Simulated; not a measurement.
# O3PbTi, PBE with spin-orbit coupling: a self-consistent calculation at fixed positions

Program: an electronic-structure code (development build), plane waves with its own PAW datasets. The cell is strained, with displaced atoms. It was generated, and needn't be a real material.

## Input

Lengths are in Å, energies in eV and positions fractional. Keys for the starting density, mixing and convergence are left out.

```yaml
crystal:
  lattice:
    - [3.83419566, 0.0148218, -0.0125318]
    - [0.0148218, 3.83280253, 0.01185196]
    - [-0.01327301, 0.01255296, 4.07778677]
  atoms:
    - { symbol: O, position: [0.5086335, 0.0143232, 0.62953489] }
    - { symbol: O, position: [0.00678898, 0.4949012, 0.61548409] }
    - { symbol: O, position: [0.49855848, 0.50443678, 0.14989527] }
    - { symbol: Pb, position: [0.00055405, 0.95009543, 0.00060371] }
    - { symbol: Ti, position: [0.52045683, 0.50767295, 0.51421199], spin: 1, spin_axis: [-0.00325, 0.00308, 0.99999] }
kpoints:
  mp_grid: { grid: [5, 5, 5], shift: [0.0, 0.0, 0.5] }
magnetization:
  noncollinear: true
  spin_orbit: true
scf:
  occupations: { method: fermi_dirac }
hamiltonian:
  pseudopotentials: { kind: paw_fr }
  xc: pbe
basis:
  ecutwfc: 420
```

## Result

- Free energy: -16149.1623 eV per cell, -3229.8325 eV per atom (its zero depends on the PAW datasets)
- Energy extrapolated to zero smearing: -16149.1623 eV per cell
- Valence electrons: 44
- k-points at the start of the run: 125
- Spin: spinor wavefunctions, with every site's spin moment under 0.01 μB

Electrons near each atom are the smooth valence density's integral over a sphere (radii in Å: O 0.95, Pb 1.40, Ti 1.40). The spheres may overlap, only waves up to 11 Å⁻¹ are summed, and the values aren't ionic charges.

| Atom | Electrons |
|---|---|
| O 1 | 5.73 |
| O 2 | 5.74 |
| O 3 | 6.04 |
| Pb 4 | 11.94 |
| Ti 5 | 13.43 |

Long-wave Fourier components of the smooth valence density, as the integral over the cell of the density times exp(-iG·r), in electrons:

| h k l | d, Å | Re | Im |
|---|---|---|---|
| 0 0 1 | 4.078 | -3.65 | 3.76 |
| 1 0 0 | 3.834 | -4.28 | 1.07 |
| 0 1 0 | 3.833 | -4.79 | 2.74 |
| 1 0 -1 | 2.802 | 11.1 | -3.48 |
| 0 1 1 | 2.801 | 11.7 | 5.28 |
| 1 0 1 | 2.784 | 10.7 | 1.57 |
| 0 1 -1 | 2.784 | 10.7 | -0.83 |
| 1 1 0 | 2.721 | 8.82 | 1.42 |
| 1 -1 0 | 2.700 | 8.78 | -2.29 |
| 1 1 -1 | 2.264 | 7.02 | 9.57 |
| 1 1 1 | 2.263 | 6.32 | -5.23 |
| 1 -1 -1 | 2.261 | 6.53 | 6.19 |
| 1 -1 1 | 2.242 | 6.57 | -8.53 |
| 0 0 2 | 2.039 | 8.42 | -10.2 |

This state isn't known to be the ground state.
